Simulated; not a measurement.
# BaTl2NiF5, r2SCAN: a self-consistent calculation at fixed positions

Program: an electronic-structure code (development build), plane waves with its own PAW datasets. The cell is a known structure type with other elements put in, then strained and with its atoms displaced. It was generated, and needn't be a real material.

## Input

Lengths are in Å, energies in eV and positions fractional. Keys for the starting density, mixing and convergence are left out.

```yaml
crystal:
  lattice:
    - [-0.002902, 6.240359, 0.073693]
    - [3.798381, -0.0019, 0.055175]
    - [1.81474, 3.046645, -5.894606]
  atoms:
    - { symbol: Ba, position: [0.99945, 0.996036, 0.99886] }
    - { symbol: Tl, position: [0.707815, 0.196053, 0.589076] }
    - { symbol: Tl, position: [0.296153, 0.788002, 0.404997] }
    - { symbol: Ni, position: [0.499146, 0.50382, 0.010446] }
    - { symbol: F, position: [0.106841, 0.346428, 0.300189] }
    - { symbol: F, position: [0.582596, 0.370253, 0.292266] }
    - { symbol: F, position: [0.879839, 0.654245, 0.698889] }
    - { symbol: F, position: [0.413566, 0.655882, 0.703204] }
    - { symbol: F, position: [0.496585, 0.012088, 0.001344] }
kpoints:
  mp_grid: { grid: [3, 5, 3], shift: [0.5, 0.0, 0.0] }
magnetization:
  spin_polarized: false
scf:
  occupations: { method: gaussian, width: 0.222 }
  lower_state_search: "off"
hamiltonian:
  pseudopotentials: { kind: paw }
  xc: r2scan
basis:
  ecutwfc: 500
```

## Result

- Free energy: -38778.1060 eV per cell, -4308.6784 eV per atom (its zero depends on the PAW datasets)
- Energy extrapolated to zero smearing: -38778.0475 eV per cell
- Valence electrons: 89
- k-points at the start of the run: 23
- Spin: not polarised

Electrons near each atom are the smooth valence density's integral over a sphere (radii in Å: Ba 1.40, Tl 1.40, Ni 1.38, F 0.96). The spheres may overlap, only waves up to 11 Å⁻¹ are summed, and the values aren't ionic charges.

| Atom | Electrons |
|---|---|
| Ba 1 | 7.28 |
| Tl 2 | 11.35 |
| Tl 3 | 11.35 |
| Ni 4 | 17.74 |
| F 5 | 6.73 |
| F 6 | 6.73 |
| F 7 | 6.72 |
| F 8 | 6.72 |
| F 9 | 6.81 |

Long-wave Fourier components of the smooth valence density, as its integral over the cell times exp(-iG·r), in electrons:

| h k l | d, Å | Re | Im |
|---|---|---|---|
| 0 0 1 | 5.956 | 4.21 | -1.48 |
| 1 0 0 | 5.582 | -23.4 | 0.14 |
| 1 0 1 | 5.473 | -24.1 | 0.66 |
| 0 1 0 | 3.648 | -13.9 | 0.90 |
| 0 1 1 | 3.588 | -13.8 | 1.74 |
| 1 0 -1 | 3.387 | -2.54 | -1.37 |
| 1 0 2 | 3.314 | -1.27 | 2.25 |
| 1 -1 0 | 3.246 | 0.08 | 0.90 |
| 1 1 1 | 3.242 | -1.13 | -1.55 |
| 2 0 1 | 3.119 | 15.4 | -1.97 |
| 0 0 2 | 2.978 | 9.74 | -1.94 |
| 1 1 0 | 2.892 | 22.2 | -0.58 |
| 1 -1 1 | 2.864 | 21.5 | -2.16 |
| 1 -1 -1 | 2.836 | 21.4 | 0.10 |

This state isn't known to be the ground state.
